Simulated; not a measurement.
# Se4Ag2In2, r2SCANh: a self-consistent calculation at fixed positions

Program: an electronic-structure code (development build), plane waves with its own PAW datasets. The cell matches entry 1509408 of the Crystallography Open Database, at 1.014 times its volume per atom.

## Input

Lengths are in Å, energies in eV and positions fractional. Keys for the starting density, mixing and convergence are left out.

```yaml
crystal:
  lattice:
    - [-3.05999172, 3.05999172, 5.84673401]
    - [3.05999172, -3.05999172, 5.84673401]
    - [3.05999172, 3.05999172, -5.84673401]
  atoms:
    - { symbol: Se, position: [0.375, 0.385, 0.51] }
    - { symbol: Se, position: [0.615, 0.125, 0.99] }
    - { symbol: Se, position: [0.875, 0.865, 0.49] }
    - { symbol: Se, position: [0.135, 0.625, 0.01] }
    - { symbol: Ag, position: [0.0, 0.0, 0.0] }
    - { symbol: Ag, position: [0.75, 0.25, 0.5] }
    - { symbol: In, position: [0.5, 0.5, 0.0] }
    - { symbol: In, position: [0.25, 0.75, 0.5] }
kpoints:
  mp_grid: { grid: [2, 2, 3], shift: [0, 0, 0] }
magnetization:
  spin_polarized: false
scf:
  occupations: { method: gaussian, width: 0.0133 }
hamiltonian:
  pseudopotentials: { kind: paw }
  xc: r2scanh
basis:
  ecutwfc: 500
```

## Result

The hybrid ran on the mesh above. Its free energy and density were then corrected to a 4×4×4 mesh, by adding the change that an r2SCAN run showed between the two meshes.

- Free energy: -48346.7211 eV per cell, -6043.3401 eV per atom (its zero depends on the PAW datasets)
- Valence electrons: 128
- k-points at the start of the run: 6
- Spin: not polarised

Electrons near each atom are the smooth valence density's integral over a sphere (radii in Å: Se 1.40, Ag 1.40, In 1.40). The spheres may overlap, only waves up to 11 Å⁻¹ are summed, and the values aren't ionic charges.

| Atom | Electrons |
|---|---|
| Se 1 | 15.13 |
| Se 2 | 15.13 |
| Se 3 | 15.13 |
| Se 4 | 15.13 |
| Ag 5 | 18.08 |
| Ag 6 | 18.08 |
| In 7 | 11.50 |
| In 8 | 11.50 |

Long-wave Fourier components of the smooth valence density, as its integral over the cell times exp(-iG·r), in electrons:

| h k l | d, Å | Re | Im |
|---|---|---|---|
| 0 1 0 | 5.422 | 4.76 | -4.76 |
| 0 1 -1 | 5.422 | 4.76 | 4.76 |
| 1 0 0 | 5.422 | 4.76 | 4.76 |
| 1 0 -1 | 5.422 | 4.76 | -4.76 |
| 0 2 -1 | 3.478 | 44.7 | -47.5 |
| 1 1 0 | 3.478 | 44.7 | 47.5 |
| 1 1 -2 | 3.478 | 44.7 | 47.5 |
| 2 0 -1 | 3.478 | 44.7 | -47.5 |
| 1 2 -2 | 3.288 | 6.49 | -6.49 |
| 1 2 -1 | 3.288 | 6.49 | 6.49 |
| 2 1 -2 | 3.288 | 6.49 | 6.49 |
| 2 1 -1 | 3.288 | 6.49 | -6.49 |
| 1 -1 1 | 3.060 | -2.94 | 0.00 |
| 1 -1 -1 | 3.060 | -2.94 | 0.00 |

This state isn't known to be the ground state.
